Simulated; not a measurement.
# ZnBiO2, PBE: a self-consistent calculation at fixed positions

Program: an electronic-structure code (development build), plane waves with its own PAW datasets. The cell is a known structure type with other elements put in, then strained and with its atoms displaced. It was generated, and needn't be a real material.

## Input

Lengths are in Å, energies in eV and positions fractional. Keys for the starting density, mixing and convergence are left out.

```yaml
crystal:
  lattice:
    - [2.882773, 1.754778, -0.002255]
    - [2.84177, -1.684306, -0.009822]
    - [0.136627, -0.011343, -5.774183]
  atoms:
    - { symbol: Zn, position: [0.042712, 0.041233, 0.991039] }
    - { symbol: Bi, position: [0.436566, 0.506811, 0.506625] }
    - { symbol: O, position: [0.299045, 0.408602, 0.207723] }
    - { symbol: O, position: [0.683028, 0.681641, 0.756326] }
kpoints:
  mp_grid: { grid: [6, 6, 3], shift: [0.5, 0.0, 0.5] }
magnetization:
  spin_polarized: false
scf:
  occupations: { method: cold, width: 0.0133 }
  lower_state_search: "off"
hamiltonian:
  pseudopotentials: { kind: paw }
  xc: pbe
basis:
  ecutwfc: 420
```

## Result

- Free energy: -16845.4965 eV per cell, -4211.3741 eV per atom (its zero depends on the PAW datasets)
- Energy extrapolated to zero smearing: -16845.4965 eV per cell
- Valence electrons: 39
- k-points at the start of the run: 54
- Spin: not polarised

Electrons near each atom are the smooth valence density's integral over a sphere (radii in Å: Zn 1.40, Bi 1.40, O 0.95). The spheres may overlap, only waves up to 11 Å⁻¹ are summed, and the values aren't ionic charges.

| Atom | Electrons |
|---|---|
| Zn 1 | 10.95 |
| Bi 2 | 13.41 |
| O 3 | 5.74 |
| O 4 | 5.71 |

Long-wave Fourier components of the smooth valence density, as its integral over the cell times exp(-iG·r), in electrons:

| h k l | d, Å | Re | Im |
|---|---|---|---|
| 0 0 1 | 5.774 | 0.12 | 1.31 |
| 1 0 0 | 2.979 | -2.26 | -5.44 |
| 0 1 0 | 2.916 | -5.10 | -0.21 |
| 0 0 2 | 2.887 | 7.64 | -1.61 |
| 1 1 0 | 2.861 | 10.1 | -0.54 |
| 1 0 1 | 2.658 | 6.06 | -0.61 |
| 1 0 -1 | 2.637 | 20.6 | 0.04 |
| 0 1 1 | 2.621 | 7.43 | -0.93 |
| 1 1 1 | 2.590 | 6.97 | -6.30 |
| 0 1 -1 | 2.585 | 18.7 | -4.37 |
| 1 1 -1 | 2.537 | -6.68 | -4.26 |
| 1 0 2 | 2.083 | 2.48 | -2.39 |
| 0 1 2 | 2.069 | 4.49 | -0.52 |
| 1 0 -2 | 2.063 | 5.78 | -5.35 |

This state isn't known to be the ground state.
